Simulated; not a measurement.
# Li3GdBi2, a composed functional: a self-consistent calculation at fixed positions

Program: an electronic-structure code (development build), plane waves with its own PAW datasets. The cell is disordered. It was generated, and needn't be a real material.

## Input

Lengths are in Å, energies in eV and positions fractional. Keys for the starting density, mixing and convergence are left out.

```yaml
crystal:
  lattice:
    - [5.144699, 0.583692, -0.589504]
    - [0.405328, 5.135066, 0.360686]
    - [-0.564044, 1.255596, 5.594538]
  atoms:
    - { symbol: Li, position: [0.684495, 0.933443, 0.29182] }
    - { symbol: Li, position: [0.795856, 0.469479, 0.174378] }
    - { symbol: Li, position: [0.125561, 0.028082, 0.528802] }
    - { symbol: Gd, position: [0.632535, 0.197448, 0.721836] }
    - { symbol: Bi, position: [0.093179, 0.511337, 0.813743] }
    - { symbol: Bi, position: [0.239113, 0.712543, 0.226748] }
kpoints:
  mp_grid: { grid: [4, 4, 4], shift: [0.0, 0.5, 0.0] }
magnetization:
  spin_polarized: false
scf:
  occupations: { method: fermi_dirac, width: 0.0215 }
  lower_state_search: "off"
hamiltonian:
  pseudopotentials: { kind: paw }
  xc: { exchange: { rpw86: 0.42, b88: 0.58 }, correlation: lyp }
basis:
  ecutwfc: 420
```

## Result

- Free energy: -34863.3242 eV per cell, -5810.5540 eV per atom (its zero depends on the PAW datasets)
- Energy extrapolated to zero smearing: -34863.3200 eV per cell
- Valence electrons: 57
- k-points at the start of the run: 32
- Spin: not polarised

Electrons near each atom are the smooth valence density's integral over a sphere (radii in Å: Li 1.40, Gd 1.40, Bi 1.40). The spheres may overlap, only waves up to 11 Å⁻¹ are summed, and the values aren't ionic charges.

| Atom | Electrons |
|---|---|
| Li 1 | 2.69 |
| Li 2 | 2.70 |
| Li 3 | 2.73 |
| Gd 4 | 15.88 |
| Bi 5 | 13.02 |
| Bi 6 | 13.00 |

Long-wave Fourier components of the smooth valence density, as its integral over the cell times exp(-iG·r), in electrons:

| h k l | d, Å | Re | Im |
|---|---|---|---|
| 0 0 1 | 5.366 | 1.89 | 9.53 |
| 1 0 0 | 4.968 | 2.34 | -4.64 |
| 0 1 0 | 4.811 | -7.38 | -1.39 |
| 0 1 1 | 4.339 | 13.7 | 1.16 |
| 1 0 -1 | 4.196 | 14.6 | -2.87 |
| 1 1 0 | 3.977 | 7.39 | 18.1 |
| 1 1 1 | 3.305 | -15.7 | -6.61 |
| 1 0 1 | 3.267 | -5.43 | -3.80 |
| 1 -1 -1 | 3.233 | -6.78 | 9.92 |
| 0 1 -1 | 3.120 | -25.2 | 5.11 |
| 1 -1 0 | 3.098 | -24.4 | 0.27 |
| 1 1 -1 | 3.096 | 8.57 | 7.75 |
| 0 1 2 | 2.748 | 2.66 | -3.30 |
| 0 0 2 | 2.683 | -21.4 | -1.43 |

A later search on this cell and these settings reached a state 3.0 meV per atom lower, so the state above isn't the ground state.
